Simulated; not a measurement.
# Pb2S4N4C4, PBE: a self-consistent calculation at fixed positions

Program: an electronic-structure code (development build), plane waves with its own PAW datasets. The cell is disordered. It was generated, and needn't be a real material.

## Input

Lengths are in Å, energies in eV and positions fractional. Keys for the starting density, mixing and convergence are left out.

```yaml
crystal:
  lattice:
    - [6.859321, 1.423497, -0.70373]
    - [0.261879, 5.473964, 0.487493]
    - [1.102012, 0.729279, 7.547333]
  atoms:
    - { symbol: Pb, position: [0.925847, 0.917197, 0.190818] }
    - { symbol: Pb, position: [0.37797, 0.627771, 0.460824] }
    - { symbol: S, position: [0.157655, 0.332206, 0.24663] }
    - { symbol: S, position: [0.136889, 0.25679, 0.893171] }
    - { symbol: S, position: [0.689215, 0.175125, 0.798205] }
    - { symbol: S, position: [0.725019, 0.689684, 0.702314] }
    - { symbol: "N", position: [0.381394, 0.557884, 0.888909] }
    - { symbol: "N", position: [0.013943, 0.978291, 0.552286] }
    - { symbol: "N", position: [0.786892, 0.457737, 0.342345] }
    - { symbol: "N", position: [0.045012, 0.755038, 0.847622] }
    - { symbol: C, position: [0.028681, 0.407181, 0.561878] }
    - { symbol: C, position: [0.383873, 0.025033, 0.673195] }
    - { symbol: C, position: [0.637283, 0.113131, 0.459743] }
    - { symbol: C, position: [0.510697, 0.180675, 0.112197] }
kpoints:
  mp_grid: { grid: [3, 4, 3], shift: [0.0, 0.0, 0.5] }
magnetization:
  spin_polarized: false
scf:
  occupations: { method: fermi_dirac }
  lower_state_search: "off"
hamiltonian:
  pseudopotentials: { kind: paw }
  xc: pbe
basis:
  ecutwfc: 420
```

## Result

- Free energy: -29918.0086 eV per cell, -2137.0006 eV per atom (its zero depends on the PAW datasets)
- Energy extrapolated to zero smearing: -29917.8180 eV per cell
- Valence electrons: 88
- k-points at the start of the run: 19
- Spin: not polarised

Electrons near each atom are the smooth valence density's integral over a sphere (radii in Å: Pb 1.40, S 1.32, N 1.02, C 1.06). The spheres may overlap, only waves up to 11 Å⁻¹ are summed, and the values aren't ionic charges.

| Atom | Electrons |
|---|---|
| Pb 1 | 11.72 |
| Pb 2 | 11.70 |
| S 3 | 4.90 |
| S 4 | 4.79 |
| S 5 | 4.79 |
| S 6 | 4.79 |
| N 7 | 4.10 |
| N 8 | 4.14 |
| N 9 | 4.19 |
| N 10 | 4.11 |
| C 11 | 2.93 |
| C 12 | 2.91 |
| C 13 | 2.95 |
| C 14 | 2.91 |

Long-wave Fourier components of the smooth valence density, as the integral over the cell of the density times exp(-iG·r), in electrons:

| h k l | d, Å | Re | Im |
|---|---|---|---|
| 0 0 1 | 7.523 | -9.71 | -0.71 |
| 1 0 0 | 6.836 | 7.21 | -1.67 |
| 0 1 0 | 5.256 | 0.29 | 2.98 |
| 1 0 1 | 5.102 | 8.48 | -5.74 |
| 1 0 -1 | 5.018 | 3.58 | 6.93 |
| 1 1 0 | 4.730 | 10.7 | 11.0 |
| 0 1 1 | 4.726 | 4.68 | -7.32 |
| 1 1 1 | 4.359 | -1.08 | 5.33 |
| 0 1 -1 | 3.985 | 6.75 | -3.36 |
| 1 -1 0 | 3.766 | 8.14 | 6.78 |
| 0 0 2 | 3.762 | -2.89 | 4.54 |
| 1 1 -1 | 3.724 | -9.26 | 12.1 |
| 1 -1 -1 | 3.542 | 3.65 | -0.28 |
| 2 0 0 | 3.418 | 6.66 | 7.53 |

This state isn't known to be the ground state.
